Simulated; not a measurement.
# Pd4Ce2In2, LDA: a self-consistent calculation at fixed positions

Program: an electronic-structure code (development build), plane waves with its own PAW datasets. The cell is strained, with displaced atoms. It was generated, and needn't be a real material.

## Input

Lengths are in Å, energies in eV and positions fractional. Keys for the starting density, mixing and convergence are left out.

```yaml
crystal:
  lattice:
    - [2.348113, 4.097168, 0.059314]
    - [-2.436582, 4.148246, 0.050926]
    - [0.016674, 0.126512, 9.183884]
  atoms:
    - { symbol: Pd, position: [0.340818, 0.329157, 0.567381] }
    - { symbol: Pd, position: [0.695745, 0.673542, 0.069075] }
    - { symbol: Pd, position: [0.362545, 0.28105, 0.925305] }
    - { symbol: Pd, position: [0.668857, 0.652422, 0.417758] }
    - { symbol: Ce, position: [0.271671, 0.388193, 0.239207] }
    - { symbol: Ce, position: [0.696908, 0.656687, 0.741609] }
    - { symbol: In, position: [0.013409, 0.971802, 0.01331] }
    - { symbol: In, position: [0.994612, 0.969969, 0.494] }
kpoints:
  mp_grid: { grid: [5, 4, 2], shift: [0.0, 0.5, 0.5] }
magnetization:
  spin_polarized: false
scf:
  occupations: { method: fermi_dirac }
  lower_state_search: "off"
hamiltonian:
  pseudopotentials: { kind: paw }
  xc: lda
basis:
  ecutwfc: 420
```

## Result

- Free energy: -51092.3130 eV per cell, -6386.5391 eV per atom (its zero depends on the PAW datasets)
- Energy extrapolated to zero smearing: -51092.0320 eV per cell
- Valence electrons: 122
- k-points at the start of the run: 20
- Spin: not polarised

Electrons near each atom are the smooth valence density's integral over a sphere (radii in Å: Pd 1.40, Ce 1.40, In 1.40). The spheres may overlap, only waves up to 11 Å⁻¹ are summed, and the values aren't ionic charges.

| Atom | Electrons |
|---|---|
| Pd 1 | 17.26 |
| Pd 2 | 17.34 |
| Pd 3 | 17.26 |
| Pd 4 | 17.27 |
| Ce 5 | 9.32 |
| Ce 6 | 9.26 |
| In 7 | 11.59 |
| In 8 | 11.56 |

Long-wave Fourier components of the smooth valence density, as its integral over the cell times exp(-iG·r), in electrons:

| h k l | d, Å | Re | Im |
|---|---|---|---|
| 0 0 1 | 9.181 | 0.43 | -2.35 |
| 0 0 2 | 4.591 | 40.5 | -0.49 |
| 0 1 0 | 4.176 | -14.9 | 2.56 |
| 1 1 0 | 4.121 | -20.7 | 3.73 |
| 1 0 0 | 4.099 | -12.8 | 2.22 |
| 0 1 1 | 3.817 | 17.0 | 2.51 |
| 1 1 1 | 3.798 | -14.2 | -1.46 |
| 0 1 -1 | 3.787 | -7.90 | -3.29 |
| 1 0 1 | 3.767 | 8.86 | -3.42 |
| 1 1 -1 | 3.722 | 4.86 | 0.96 |
| 1 0 -1 | 3.720 | -7.98 | 4.80 |
| 1 1 2 | 3.109 | 7.57 | 3.57 |
| 0 1 2 | 3.105 | 10.6 | 0.67 |
| 1 0 2 | 3.084 | 2.29 | -3.43 |

This state isn't known to be the ground state.
